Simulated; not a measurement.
# AlS8Mo4, a composed functional: a self-consistent calculation at fixed positions

Program: an electronic-structure code (development build), plane waves with its own PAW datasets. The cell is disordered. It was generated, and needn't be a real material.

## Input

Lengths are in Å, energies in eV and positions fractional. Keys for the starting density, mixing and convergence are left out.

```yaml
crystal:
  lattice:
    - [4.920663, -0.276601, -0.125047]
    - [0.010906, 6.96396, 0.932136]
    - [0.278908, 0.118127, 7.323983]
  atoms:
    - { symbol: Al, position: [0.117441, 0.61209, 0.009184] }
    - { symbol: S, position: [0.182205, 0.14307, 0.390275] }
    - { symbol: S, position: [0.340146, 0.288525, 0.046092] }
    - { symbol: S, position: [0.039082, 0.395704, 0.552231] }
    - { symbol: S, position: [0.823463, 0.29534, 0.953006] }
    - { symbol: S, position: [0.78024, 0.317499, 0.284418] }
    - { symbol: S, position: [0.720697, 0.025748, 0.547841] }
    - { symbol: S, position: [0.099637, 0.728004, 0.622643] }
    - { symbol: S, position: [0.907794, 0.653945, 0.320835] }
    - { symbol: Mo, position: [0.425207, 0.82699, 0.304184] }
    - { symbol: Mo, position: [0.637683, 0.815744, 0.907669] }
    - { symbol: Mo, position: [0.546179, 0.498417, 0.662849] }
    - { symbol: Mo, position: [0.161039, 0.065899, 0.780913] }
kpoints:
  mp_grid: { grid: [4, 3, 3], shift: [0.0, 0.5, 0.0] }
magnetization:
  spin_polarized: false
scf:
  occupations: { method: fermi_dirac }
  lower_state_search: "off"
hamiltonian:
  pseudopotentials: { kind: paw }
  xc: { exchange: r2scan, correlation: pbe }
basis:
  ecutwfc: 500
```

## Result

- Free energy: -27641.2429 eV per cell, -2126.2495 eV per atom (its zero depends on the PAW datasets)
- Energy extrapolated to zero smearing: -27641.0246 eV per cell
- Valence electrons: 107
- k-points at the start of the run: 19
- Spin: not polarised

Electrons near each atom are the smooth valence density's integral over a sphere (radii in Å: Al 1.40, S 1.32, Mo 1.40). The spheres may overlap, only waves up to 11 Å⁻¹ are summed, and the values aren't ionic charges.

| Atom | Electrons |
|---|---|
| Al 1 | 1.86 |
| S 2 | 5.25 |
| S 3 | 5.21 |
| S 4 | 5.43 |
| S 5 | 5.24 |
| S 6 | 5.22 |
| S 7 | 5.20 |
| S 8 | 5.28 |
| S 9 | 5.33 |
| Mo 10 | 12.15 |
| Mo 11 | 12.18 |
| Mo 12 | 12.14 |
| Mo 13 | 12.16 |

Long-wave Fourier components of the smooth valence density, as its integral over the cell times exp(-iG·r), in electrons:

| h k l | d, Å | Re | Im |
|---|---|---|---|
| 0 0 1 | 7.247 | -6.54 | 11.6 |
| 0 1 0 | 6.936 | 3.85 | 5.35 |
| 0 1 1 | 5.433 | 8.55 | -0.51 |
| 1 0 0 | 4.921 | -7.60 | -0.26 |
| 0 1 -1 | 4.674 | 1.83 | -0.65 |
| 1 -1 0 | 4.132 | 6.24 | 3.90 |
| 1 0 1 | 4.111 | -4.23 | 5.39 |
| 1 0 -1 | 4.033 | -3.17 | 2.53 |
| 1 1 0 | 3.905 | -2.33 | -21.7 |
| 1 -1 -1 | 3.706 | 1.93 | -17.2 |
| 0 0 2 | 3.624 | -8.48 | 9.34 |
| 1 1 1 | 3.591 | -7.52 | 5.97 |
| 1 -1 1 | 3.483 | 7.39 | 23.3 |
| 0 2 0 | 3.468 | -4.92 | 7.33 |

This state isn't known to be the ground state.
